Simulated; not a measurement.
# Pd2Ga4H2, PBE: a self-consistent calculation at fixed positions

Program: an electronic-structure code (development build), plane waves with its own PAW datasets. The cell is a known structure type with other elements put in, then strained and with its atoms displaced. It was generated, and needn't be a real material.

## Input

Lengths are in Å, energies in eV and positions fractional. Keys for the starting density, mixing and convergence are left out.

```yaml
crystal:
  lattice:
    - [3.936758, 0.027825, 0.00501]
    - [1.936493, -4.504015, -0.01677]
    - [-0.007565, -0.025396, -5.962396]
  atoms:
    - { symbol: Pd, position: [0.805379, 0.401623, 0.759834] }
    - { symbol: Pd, position: [0.256633, 0.575621, 0.256104] }
    - { symbol: Ga, position: [0.402266, 0.260942, 0.938665] }
    - { symbol: Ga, position: [0.618364, 0.746609, 0.421178] }
    - { symbol: Ga, position: [0.59518, 0.738523, 0.036846] }
    - { symbol: Ga, position: [0.359158, 0.263801, 0.554107] }
    - { symbol: H, position: [0.088436, 0.827424, 0.747286] }
    - { symbol: H, position: [0.915625, 0.16183, 0.260019] }
kpoints:
  mp_grid: { grid: [5, 4, 3], shift: [0.0, 0.0, 0.0] }
magnetization:
  spin_polarized: false
scf:
  occupations: { method: gaussian, width: 0.0224 }
  lower_state_search: "off"
hamiltonian:
  pseudopotentials: { kind: paw }
  xc: pbe
total_charge: -2
basis:
  ecutwfc: 420
```

## Result

- Free energy: -29078.0517 eV per cell, -3634.7565 eV per atom (its zero depends on the PAW datasets)
- Energy extrapolated to zero smearing: -29078.0513 eV per cell
- Valence electrons: 92
- k-points at the start of the run: 31
- Spin: not polarised

Electrons near each atom are the smooth valence density's integral over a sphere (radii in Å: Pd 1.40, Ga 1.40, H 0.66). The spheres may overlap, only waves up to 11 Å⁻¹ are summed, and the values aren't ionic charges.

| Atom | Electrons |
|---|---|
| Pd 1 | 18.04 |
| Pd 2 | 18.14 |
| Ga 3 | 12.94 |
| Ga 4 | 12.86 |
| Ga 5 | 12.93 |
| Ga 6 | 12.86 |
| H 7 | 0.56 |
| H 8 | 0.56 |

Long-wave Fourier components of the smooth valence density, as its integral over the cell times exp(-iG·r), in electrons:

| h k l | d, Å | Re | Im |
|---|---|---|---|
| 0 0 1 | 5.962 | 1.20 | 0.05 |
| 0 1 0 | 4.518 | -26.8 | -1.73 |
| 1 0 0 | 3.628 | -24.8 | -1.90 |
| 0 1 1 | 3.615 | 25.8 | 1.03 |
| 1 1 0 | 3.590 | -12.4 | -1.83 |
| 0 1 -1 | 3.586 | -26.8 | -0.29 |
| 1 0 -1 | 3.107 | 11.2 | -2.25 |
| 1 0 1 | 3.091 | -16.6 | 7.30 |
| 1 1 1 | 3.077 | 13.4 | -4.35 |
| 1 1 -1 | 3.074 | -8.26 | 1.24 |
| 0 0 2 | 2.981 | 2.05 | 6.57 |
| 0 1 2 | 2.498 | 12.5 | -0.77 |
| 0 1 -2 | 2.478 | 16.6 | 2.21 |
| 1 -1 0 | 2.408 | 10.2 | 4.54 |

This state isn't known to be the ground state.
